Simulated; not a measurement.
# Au12Sr6Si12, r2SCAN: a self-consistent calculation at fixed positions

Program: an electronic-structure code (development build), plane waves with its own PAW datasets. The cell is a slab in vacuum. It was generated, and needn't be a real material.

## Input

Lengths are in Å, energies in eV and positions fractional. Keys for the starting density, mixing and convergence are left out.

```yaml
crystal:
  lattice:
    - [6.009478, 0.0, 0.0]
    - [1.603977, 4.211229, 0.0]
    - [0.0, 0.0, 36.726556]
  atoms:
    - { symbol: Au, position: [0.70759, 0.647149, 0.084908] }
    - { symbol: Au, position: [0.053275, 0.472441, 0.194043] }
    - { symbol: Au, position: [0.349801, 0.269696, 0.304339] }
    - { symbol: Au, position: [0.613432, 0.160505, 0.406927] }
    - { symbol: Au, position: [0.993859, 0.943464, 0.513017] }
    - { symbol: Au, position: [0.307312, 0.746629, 0.619576] }
    - { symbol: Au, position: [0.590815, 0.196249, 0.026632] }
    - { symbol: Au, position: [0.879034, 0.037955, 0.1378] }
    - { symbol: Au, position: [0.240603, 0.808166, 0.246244] }
    - { symbol: Au, position: [0.482369, 0.759729, 0.3531] }
    - { symbol: Au, position: [0.850652, 0.486779, 0.4613] }
    - { symbol: Au, position: [0.087326, 0.388223, 0.563408] }
    - { symbol: Sr, position: [0.136242, 0.94286, 0.055541] }
    - { symbol: Sr, position: [0.399465, 0.741448, 0.161966] }
    - { symbol: Sr, position: [0.781947, 0.521796, 0.271522] }
    - { symbol: Sr, position: [0.094705, 0.453845, 0.374975] }
    - { symbol: Sr, position: [0.369214, 0.248166, 0.492503] }
    - { symbol: Sr, position: [0.676802, 0.069372, 0.598069] }
    - { symbol: Si, position: [0.543916, 0.185636, 0.098684] }
    - { symbol: Si, position: [0.83632, 0.109369, 0.203149] }
    - { symbol: Si, position: [0.15577, 0.845908, 0.31704] }
    - { symbol: Si, position: [0.4627, 0.701817, 0.411993] }
    - { symbol: Si, position: [0.780085, 0.46977, 0.525864] }
    - { symbol: Si, position: [0.100134, 0.332754, 0.631453] }
    - { symbol: Si, position: [0.774991, 0.644068, 0.015908] }
    - { symbol: Si, position: [0.090016, 0.417056, 0.129426] }
    - { symbol: Si, position: [0.415757, 0.320461, 0.226864] }
    - { symbol: Si, position: [0.701017, 0.10698, 0.333194] }
    - { symbol: Si, position: [0.995773, 0.939834, 0.445836] }
    - { symbol: Si, position: [0.299323, 0.774724, 0.553346] }
kpoints:
  mp_grid: { grid: [3, 4, 1], shift: [0.5, 0.5, 0.0] }
magnetization:
  spin_polarized: false
scf:
  occupations: { method: fermi_dirac, width: 0.1143 }
  lower_state_search: "off"
hamiltonian:
  pseudopotentials: { kind: paw }
  xc: r2scan
basis:
  ecutwfc: 500
```

## Result

- Free energy: -186966.7993 eV per cell, -6232.2266 eV per atom (its zero depends on the PAW datasets)
- Energy extrapolated to zero smearing: -186966.5317 eV per cell
- Valence electrons: 336
- k-points at the start of the run: 6
- Spin: not polarised

Electrons near each atom are the smooth valence density's integral over a sphere (radii in Å: Au 1.40, Sr 1.40, Si 1.40). The spheres may overlap, only waves up to 11 Å⁻¹ are summed, and the values aren't ionic charges.

| Atom | Electrons |
|---|---|
| Au 1 | 18.06 |
| Au 2 | 18.20 |
| Au 3 | 18.18 |
| Au 4 | 18.10 |
| Au 5 | 18.27 |
| Au 6 | 17.96 |
| Au 7 | 17.92 |
| Au 8 | 18.17 |
| Au 9 | 18.09 |
| Au 10 | 18.34 |
| Au 11 | 18.10 |
| Au 12 | 18.23 |
| Sr 13 | 7.99 |
| Sr 14 | 8.14 |
| Sr 15 | 8.08 |
| Sr 16 | 8.13 |
| Sr 17 | 8.09 |
| Sr 18 | 8.01 |
| Si 19 | 3.55 |
| Si 20 | 3.44 |
| Si 21 | 3.66 |
| Si 22 | 3.83 |
| Si 23 | 3.83 |
| Si 24 | 3.13 |
| Si 25 | 3.19 |
| Si 26 | 3.45 |
| Si 27 | 3.76 |
| Si 28 | 3.59 |
| Si 29 | 3.48 |
| Si 30 | 3.65 |

Long-wave Fourier components of the smooth valence density, as its integral over the cell times exp(-iG·r), in electrons:

| h k l | d, Å | Re | Im |
|---|---|---|---|
| 0 0 1 | 36.727 | -69.1 | -132 |
| 0 0 2 | 18.363 | 38.9 | -51.0 |
| 0 0 3 | 12.242 | -10.5 | -0.12 |
| 0 0 4 | 9.182 | -12.3 | -39.9 |
| 0 0 5 | 7.345 | 14.0 | -7.77 |
| 0 0 6 | 6.121 | -1.96 | -5.76 |
| 1 0 0 | 5.616 | 6.01 | -4.90 |
| 1 0 1 | 5.551 | -10.4 | 35.0 |
| 1 0 -1 | 5.551 | -14.4 | 20.6 |
| 1 0 2 | 5.370 | 6.67 | 5.70 |
| 1 0 -2 | 5.370 | 14.3 | 83.4 |
| 0 0 7 | 5.247 | -8.18 | -25.1 |
| 1 0 3 | 5.104 | -5.15 | 8.89 |
| 1 0 -3 | 5.104 | -141 | -38.9 |

This state isn't known to be the ground state.
